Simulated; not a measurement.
# CIr4Tb, r2SCAN: a self-consistent calculation at fixed positions

Program: an electronic-structure code (development build), plane waves with its own PAW datasets. The cell is disordered. It was generated, and needn't be a real material.

## Input

Lengths are in Å, energies in eV and positions fractional. Keys for the starting density, mixing and convergence are left out.

```yaml
crystal:
  lattice:
    - [4.217114, 0.678675, -2.298477]
    - [1.253787, 5.614057, -0.0971]
    - [0.745233, 0.025523, 3.645687]
  atoms:
    - { symbol: C, position: [0.651662, 0.749661, 0.61683] }
    - { symbol: Ir, position: [0.126576, 0.432108, 0.176898] }
    - { symbol: Ir, position: [0.688202, 0.416143, 0.385747] }
    - { symbol: Tb, position: [0.810386, 0.94306, 0.16542] }
    - { symbol: Ir, position: [0.171963, 0.080826, 0.7961] }
    - { symbol: Ir, position: [0.325539, 0.620721, 0.742299] }
kpoints:
  mp_grid: { grid: [4, 4, 5], shift: [0.0, 0.5, 0.5] }
magnetization:
  spin_polarized: false
scf:
  occupations: { method: fermi_dirac }
  lower_state_search: standard
hamiltonian:
  pseudopotentials: { kind: paw }
  xc: r2scan
basis:
  ecutwfc: 500
```

## Result

- Free energy: -57994.3256 eV per cell, -9665.7209 eV per atom (its zero depends on the PAW datasets)
- Energy extrapolated to zero smearing: -57994.2339 eV per cell
- Valence electrons: 91
- k-points at the start of the run: 40
- Spin: not polarised

Electrons near each atom are the smooth valence density's integral over a sphere (radii in Å: C 1.06, Ir 1.40, Tb 1.40). The spheres may overlap, only waves up to 11 Å⁻¹ are summed, and the values aren't ionic charges.

| Atom | Electrons |
|---|---|
| C 1 | 3.64 |
| Ir 2 | 16.35 |
| Ir 3 | 16.46 |
| Tb 4 | 17.14 |
| Ir 5 | 16.23 |
| Ir 6 | 16.46 |

Long-wave Fourier components of the smooth valence density, as its integral over the cell times exp(-iG·r), in electrons:

| h k l | d, Å | Re | Im |
|---|---|---|---|
| 0 1 0 | 5.366 | -8.21 | -1.26 |
| 1 0 0 | 4.333 | 8.06 | -4.27 |
| 1 1 0 | 4.186 | 7.85 | 0.86 |
| 0 0 1 | 3.525 | 3.74 | -4.78 |
| 1 0 -1 | 3.297 | -15.4 | 0.13 |
| 0 1 1 | 3.163 | 3.66 | 6.58 |
| 1 1 -1 | 3.000 | -25.4 | -0.97 |
| 1 -1 0 | 2.900 | 10.3 | 13.1 |
| 1 2 0 | 2.770 | -15.3 | 5.95 |
| 0 1 -1 | 2.768 | 16.5 | -4.44 |
| 0 2 0 | 2.683 | 21.3 | 4.90 |
| 1 -1 -1 | 2.651 | 0.46 | 8.32 |
| 1 1 1 | 2.469 | 6.22 | 16.9 |
| 1 0 1 | 2.387 | 27.7 | -12.4 |

This state isn't known to be the ground state.
